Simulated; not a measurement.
# UAl3, r2SCAN0: a self-consistent calculation at fixed positions

Program: an electronic-structure code (development build), plane waves with its own PAW datasets. The cell matches entry 1540344 of the Crystallography Open Database, at 1.000 times its volume per atom.

## Input

Lengths are in Å, energies in eV and positions fractional. Keys for the starting density, mixing and convergence are left out.

```yaml
crystal:
  lattice:
    - [4.253185, 0.0, 0.0]
    - [0.0, 4.253185, 0.0]
    - [0.0, 0.0, 4.253185]
  atoms:
    - { symbol: U, position: [0.0, 0.0, 0.0] }
    - { symbol: Al, position: [0.0, 0.5, 0.5] }
    - { symbol: Al, position: [0.5, 0.0, 0.5] }
    - { symbol: Al, position: [0.5, 0.5, 0.0] }
kpoints:
  mp_grid: { grid: [3, 3, 3], shift: [0, 0, 0] }
magnetization:
  spin_polarized: false
scf:
  occupations: { method: fermi_dirac }
hamiltonian:
  pseudopotentials: { kind: paw }
  xc: r2scan0
basis:
  ecutwfc: 500
```

## Result

The hybrid ran on the mesh above. Its free energy and density were then corrected to a 4×4×4 mesh, by adding the change that an r2SCAN run showed between the two meshes.

- Free energy: -15714.2119 eV per cell, -3928.5530 eV per atom (its zero depends on the PAW datasets)
- Valence electrons: 23
- Spin: not polarised

Electrons near each atom are the smooth valence density's integral over a sphere (radii in Å: U 1.40, Al 1.40). The spheres may overlap, only waves up to 11 Å⁻¹ are summed, and the values aren't ionic charges.

| Atom | Electrons |
|---|---|
| U 1 | 10.91 |
| Al 2 | 2.14 |
| Al 3 | 2.14 |
| Al 4 | 2.15 |

Long-wave Fourier components of the smooth valence density, as the integral over the cell of the density times exp(-iG·r), in electrons:

| h k l | d, Å | Re | Im |
|---|---|---|---|
| 0 0 1 | 4.253 | 7.13 | 0.00 |
| 0 1 0 | 4.253 | 7.16 | 0.00 |
| 1 0 0 | 4.253 | 7.16 | 0.00 |
| 0 1 1 | 3.007 | 4.76 | 0.00 |
| 0 1 -1 | 3.007 | 4.75 | 0.00 |
| 1 0 1 | 3.007 | 4.76 | 0.00 |
| 1 0 -1 | 3.007 | 4.75 | 0.00 |
| 1 1 0 | 3.007 | 4.76 | 0.00 |
| 1 -1 0 | 3.007 | 4.76 | 0.00 |
| 1 1 1 | 2.456 | 3.71 | 0.00 |
| 1 1 -1 | 2.456 | 3.72 | 0.00 |
| 1 -1 1 | 2.456 | 3.72 | 0.00 |
| 1 -1 -1 | 2.456 | 3.72 | 0.00 |
| 0 0 2 | 2.127 | 1.93 | 0.00 |

A later search on this cell and these settings reached a lower state, so the state above isn't the ground state.
